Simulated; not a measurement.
# O3TiLa, a composed functional: a self-consistent calculation at fixed positions

Program: an electronic-structure code (development build), plane waves with its own PAW datasets. The cell is a known structure type with other elements put in, at an estimated volume. It was generated, and needn't be a real material.

## Input

Lengths are in Å, energies in eV and positions fractional. Keys for the starting density, mixing and convergence are left out.

```yaml
crystal:
  lattice:
    - [3.82568722, 0.0, 0.0]
    - [0.0, 3.82568722, 0.0]
    - [0.0, 0.0, 3.82568722]
  atoms:
    - { symbol: O, position: [0.5, 0.0, 0.0] }
    - { symbol: O, position: [0.0, 0.5, 0.0] }
    - { symbol: O, position: [0.0, 0.0, 0.5] }
    - { symbol: Ti, position: [0.0, 0.0, 0.0], spin: 1.0 }
    - { symbol: La, position: [0.5, 0.5, 0.5] }
kpoints:
  mp_grid: { grid: [3, 3, 3], shift: [0, 0, 0] }
magnetization:
  spin_polarized: true
scf:
  occupations: { method: cold, width: 0.0226 }
hamiltonian:
  pseudopotentials: { kind: paw }
  xc:
    exchange: hjs_pbesol
    correlation: pbesol
    exx: { coeff: 0.237, omega: 0.167 }
basis:
  ecutwfc: 420
```

## Result

The hybrid ran on the mesh above. Its free energy and density were then corrected to a 5×5×5 mesh, by adding the change that a PBEsol run showed between the two meshes.

- Free energy: -10364.9831 eV per cell, -2072.9966 eV per atom (its zero depends on the PAW datasets)
- Valence electrons: 41
- Spin: collinear
- Total spin moment of the cell: about -0.2 μB

Electrons near each atom are the smooth valence density's integral over a sphere (radii in Å: O 0.95, Ti 1.40, La 1.40). The spheres may overlap, only waves up to 11 Å⁻¹ are summed, and the values aren't ionic charges. The spin moments are the program's own, from other spheres that don't overlap.

| Atom | Electrons | Spin moment, μB |
|---|---|---|
| O 1 | 5.83 | -0.01 |
| O 2 | 5.83 | 0.00 |
| O 3 | 5.83 | 0.00 |
| Ti 4 | 12.68 | -0.11 |
| La 5 | 8.14 | -0.01 |

Long-wave Fourier components of the smooth valence density, as the integral over the cell of the density times exp(-iG·r), in electrons:

| h k l | d, Å | Re | Im |
|---|---|---|---|
| 0 0 1 | 3.826 | 8.03 | 0.00 |
| 0 1 0 | 3.826 | 8.03 | 0.00 |
| 1 0 0 | 3.826 | 8.01 | 0.00 |
| 0 1 1 | 2.705 | 5.76 | 0.00 |
| 0 1 -1 | 2.705 | 5.70 | 0.00 |
| 1 0 1 | 2.705 | 5.72 | 0.00 |
| 1 0 -1 | 2.705 | 5.72 | 0.00 |
| 1 1 0 | 2.705 | 5.72 | 0.00 |
| 1 -1 0 | 2.705 | 5.72 | 0.00 |
| 1 1 1 | 2.209 | -6.98 | 0.00 |
| 1 1 -1 | 2.209 | -7.00 | 0.00 |
| 1 -1 1 | 2.209 | -7.00 | 0.00 |
| 1 -1 -1 | 2.209 | -6.98 | 0.00 |
| 0 0 2 | 1.913 | 14.2 | 0.00 |

This state isn't known to be the ground state. The atoms' spin moments are those before the correction to the finer mesh. A hybrid can settle in a wrong state on a partly filled d or f shell, so these values are doubtful.
